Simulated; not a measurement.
# Ag4Ga4O8, PBE: a self-consistent calculation at fixed positions

Program: an electronic-structure code (development build), plane waves with its own PAW datasets. The cell is strained, with displaced atoms. It was generated, and needn't be a real material.

## Input

Lengths are in Å, energies in eV and positions fractional. Keys for the starting density, mixing and convergence are left out.

```yaml
crystal:
  lattice:
    - [5.69433, -0.02151, -0.02035]
    - [-0.027643, 7.168552, -0.02403]
    - [-0.020009, -0.018386, 5.515992]
  atoms:
    - { symbol: Ag, position: [0.458877, 0.125099, 0.481801] }
    - { symbol: Ag, position: [0.555017, 0.867004, 0.001573] }
    - { symbol: Ag, position: [0.059158, 0.626725, 0.001334] }
    - { symbol: Ag, position: [0.95677, 0.36664, 0.503021] }
    - { symbol: Ga, position: [0.050392, 0.140114, 0.998682] }
    - { symbol: Ga, position: [0.945869, 0.86504, 0.504324] }
    - { symbol: Ga, position: [0.454223, 0.633503, 0.485623] }
    - { symbol: Ga, position: [0.572316, 0.379656, 0.997725] }
    - { symbol: O, position: [0.361322, 0.17075, 0.917516] }
    - { symbol: O, position: [0.611572, 0.828105, 0.426432] }
    - { symbol: O, position: [0.111387, 0.670702, 0.410399] }
    - { symbol: O, position: [0.872895, 0.329825, 0.913943] }
    - { symbol: O, position: [0.064721, 0.08836, 0.337134] }
    - { symbol: O, position: [0.953221, 0.905996, 0.825529] }
    - { symbol: O, position: [0.461191, 0.598823, 0.833704] }
    - { symbol: O, position: [0.538529, 0.425254, 0.331534] }
kpoints:
  mp_grid: { grid: [3, 3, 3], shift: [0.0, 0.5, 0.5] }
magnetization:
  spin_polarized: false
scf:
  occupations: { method: fermi_dirac, width: 0.0184 }
  lower_state_search: "off"
hamiltonian:
  pseudopotentials: { kind: paw }
  xc: pbe
basis:
  ecutwfc: 420
```

## Result

- Free energy: -50031.1126 eV per cell, -3126.9445 eV per atom (its zero depends on the PAW datasets)
- Energy extrapolated to zero smearing: -50031.1126 eV per cell
- Valence electrons: 176
- k-points at the start of the run: 14
- Spin: not polarised

Electrons near each atom are the smooth valence density's integral over a sphere (radii in Å: Ag 1.40, Ga 1.40, O 0.95). The spheres may overlap, only waves up to 11 Å⁻¹ are summed, and the values aren't ionic charges.

| Atom | Electrons |
|---|---|
| Ag 1 | 17.91 |
| Ag 2 | 17.95 |
| Ag 3 | 17.94 |
| Ag 4 | 17.92 |
| Ga 5 | 13.13 |
| Ga 6 | 13.20 |
| Ga 7 | 13.47 |
| Ga 8 | 12.95 |
| O 9 | 5.65 |
| O 10 | 5.78 |
| O 11 | 5.71 |
| O 12 | 5.76 |
| O 13 | 5.65 |
| O 14 | 5.69 |
| O 15 | 5.66 |
| O 16 | 5.72 |

Long-wave Fourier components of the smooth valence density, as the integral over the cell of the density times exp(-iG·r), in electrons:

| h k l | d, Å | Re | Im |
|---|---|---|---|
| 0 1 0 | 7.168 | -1.17 | 1.50 |
| 1 0 0 | 5.694 | 0.10 | 0.90 |
| 0 0 1 | 5.516 | -0.20 | -1.99 |
| 1 -1 0 | 4.475 | -3.74 | 2.56 |
| 1 1 0 | 4.442 | -4.28 | -3.29 |
| 0 1 -1 | 4.386 | -1.43 | 3.32 |
| 0 1 1 | 4.357 | -2.77 | 3.26 |
| 1 0 -1 | 3.976 | 2.63 | -3.02 |
| 1 0 1 | 3.947 | -1.44 | 3.50 |
| 0 2 0 | 3.584 | -8.92 | -0.57 |
| 1 -1 -1 | 3.478 | 1.43 | -0.14 |
| 1 1 -1 | 3.476 | 1.78 | -2.43 |
| 1 -1 1 | 3.473 | -2.25 | 1.26 |
| 1 1 1 | 3.443 | 1.25 | -0.54 |

This state isn't known to be the ground state.
